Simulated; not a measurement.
# Si8Li4Ca4, a composed functional: a self-consistent calculation at fixed positions

Program: an electronic-structure code (development build), plane waves with its own PAW datasets. The cell matches entry 7222878 of the Crystallography Open Database, at 0.985 times its volume per atom.

## Input

Lengths are in Å, energies in eV and positions fractional. Keys for the starting density, mixing and convergence are left out.

```yaml
crystal:
  lattice:
    - [7.939453, 0.0, 0.0]
    - [0.0, 3.780692, 0.0]
    - [0.0, 0.0, 10.635683]
  atoms:
    - { symbol: Si, position: [0.23, 0.25, 0.431] }
    - { symbol: Si, position: [0.27, 0.75, 0.931] }
    - { symbol: Si, position: [0.73, 0.25, 0.069] }
    - { symbol: Si, position: [0.77, 0.75, 0.569] }
    - { symbol: Li, position: [0.998, 0.25, 0.613] }
    - { symbol: Li, position: [0.502, 0.75, 0.113] }
    - { symbol: Li, position: [0.498, 0.25, 0.887] }
    - { symbol: Li, position: [0.002, 0.75, 0.387] }
    - { symbol: Si, position: [0.664, 0.25, 0.674] }
    - { symbol: Si, position: [0.836, 0.75, 0.174] }
    - { symbol: Si, position: [0.164, 0.25, 0.826] }
    - { symbol: Si, position: [0.336, 0.75, 0.326] }
    - { symbol: Ca, position: [0.135, 0.25, 0.136] }
    - { symbol: Ca, position: [0.365, 0.75, 0.636] }
    - { symbol: Ca, position: [0.635, 0.25, 0.364] }
    - { symbol: Ca, position: [0.865, 0.75, 0.864] }
kpoints:
  mp_grid: { grid: [3, 5, 2], shift: [0.5, 0.5, 0.0] }
magnetization:
  spin_polarized: false
scf:
  occupations: { method: fermi_dirac }
  lower_state_search: "off"
hamiltonian:
  pseudopotentials: { kind: paw }
  xc: { exchange: { slater: 0.51, b88: 0.49 }, correlation: pbe }
basis:
  ecutwfc: 420
```

## Result

- Free energy: -12886.7927 eV per cell, -805.4245 eV per atom (its zero depends on the PAW datasets)
- Energy extrapolated to zero smearing: -12886.7034 eV per cell
- Valence electrons: 84
- k-points at the start of the run: 12
- Spin: not polarised

Electrons near each atom are the smooth valence density's integral over a sphere (radii in Å: Si 1.40, Li 1.40, Ca 1.40). The spheres may overlap, only waves up to 11 Å⁻¹ are summed, and the values aren't ionic charges.

| Atom | Electrons |
|---|---|
| Si 1 | 3.37 |
| Si 2 | 3.37 |
| Si 3 | 3.37 |
| Si 4 | 3.37 |
| Li 5 | 2.83 |
| Li 6 | 2.83 |
| Li 7 | 2.83 |
| Li 8 | 2.83 |
| Si 9 | 3.37 |
| Si 10 | 3.37 |
| Si 11 | 3.37 |
| Si 12 | 3.37 |
| Ca 13 | 8.46 |
| Ca 14 | 8.46 |
| Ca 15 | 8.46 |
| Ca 16 | 8.46 |

Long-wave Fourier components of the smooth valence density, as its integral over the cell times exp(-iG·r), in electrons:

| h k l | d, Å | Re | Im |
|---|---|---|---|
| 1 0 1 | 6.362 | 8.37 | 0.00 |
| 1 0 -1 | 6.362 | 8.37 | 0.00 |
| 0 0 2 | 5.318 | -2.13 | 0.00 |
| 1 0 2 | 4.418 | -8.39 | 0.00 |
| 1 0 -2 | 4.418 | 8.39 | 0.00 |
| 2 0 0 | 3.970 | -5.88 | 0.00 |
| 2 0 1 | 3.719 | -15.1 | 0.00 |
| 2 0 -1 | 3.719 | 15.1 | 0.00 |
| 0 1 1 | 3.562 | -10.6 | 0.00 |
| 0 1 -1 | 3.562 | 10.6 | 0.00 |
| 1 1 1 | 3.250 | -8.95 | 0.00 |
| 1 1 -1 | 3.250 | -8.95 | 0.00 |
| 1 -1 1 | 3.250 | 8.95 | 0.00 |
| 1 -1 -1 | 3.250 | 8.95 | 0.00 |

This state isn't known to be the ground state.
